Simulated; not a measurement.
# Pb2Mn2Au2, a composed functional: a self-consistent calculation at fixed positions

Program: an electronic-structure code (development build), plane waves with its own PAW datasets. The cell is a known structure type with other elements put in, then strained and with its atoms displaced. It was generated, and needn't be a real material.

## Input

Lengths are in Å, energies in eV and positions fractional. Keys for the starting density, mixing and convergence are left out.

```yaml
crystal:
  lattice:
    - [2.180897, 3.873438, 0.000711]
    - [-2.209991, 3.890236, -0.055603]
    - [0.089565, -0.050406, 6.983823]
  atoms:
    - { symbol: Pb, position: [0.682621, 0.706181, 0.464866] }
    - { symbol: Pb, position: [0.316713, 0.405363, 0.022483] }
    - { symbol: Mn, position: [0.005195, 0.996194, 0.237659] }
    - { symbol: Mn, position: [0.996341, 0.991302, 0.760082] }
    - { symbol: Au, position: [0.6456, 0.730161, 0.097035] }
    - { symbol: Au, position: [0.378649, 0.330532, 0.542936] }
kpoints:
  mp_grid: { grid: [5, 5, 3], shift: [0.5, 0.0, 0.5] }
magnetization:
  spin_polarized: false
scf:
  occupations: { method: fermi_dirac }
  lower_state_search: "off"
hamiltonian:
  pseudopotentials: { kind: paw }
  xc: { exchange: { slater: 0.17, rpbe: 0.83 }, correlation: lda }
basis:
  ecutwfc: 420
```

## Result

- Free energy: -58097.6083 eV per cell, -9682.9347 eV per atom (its zero depends on the PAW datasets)
- Energy extrapolated to zero smearing: -58097.3765 eV per cell
- Valence electrons: 96
- k-points at the start of the run: 38
- Spin: not polarised

Electrons near each atom are the smooth valence density's integral over a sphere (radii in Å: Pb 1.40, Mn 1.40, Au 1.40). The spheres may overlap, only waves up to 11 Å⁻¹ are summed, and the values aren't ionic charges.

| Atom | Electrons |
|---|---|
| Pb 1 | 12.40 |
| Pb 2 | 12.32 |
| Mn 3 | 14.36 |
| Mn 4 | 14.01 |
| Au 5 | 18.25 |
| Au 6 | 18.08 |

Long-wave Fourier components of the smooth valence density, as its integral over the cell times exp(-iG·r), in electrons:

| h k l | d, Å | Re | Im |
|---|---|---|---|
| 0 0 1 | 6.982 | -0.36 | -9.65 |
| 1 1 0 | 3.881 | 1.36 | 7.81 |
| 0 1 0 | 3.833 | 4.90 | 6.33 |
| 1 0 0 | 3.809 | -2.56 | 1.27 |
| 0 0 2 | 3.491 | 9.50 | -18.3 |
| 1 1 -1 | 3.413 | 11.7 | -11.9 |
| 0 1 -1 | 3.402 | -9.53 | 8.24 |
| 1 1 1 | 3.372 | -7.46 | -0.05 |
| 1 0 1 | 3.365 | 12.3 | 5.09 |
| 1 0 -1 | 3.323 | -4.02 | -1.28 |
| 0 1 1 | 3.319 | 12.6 | 9.49 |
| 0 1 -2 | 2.619 | -31.5 | -7.05 |
| 1 1 -2 | 2.614 | -30.7 | 1.59 |
| 1 0 2 | 2.593 | -32.2 | 5.36 |

This state isn't known to be the ground state.
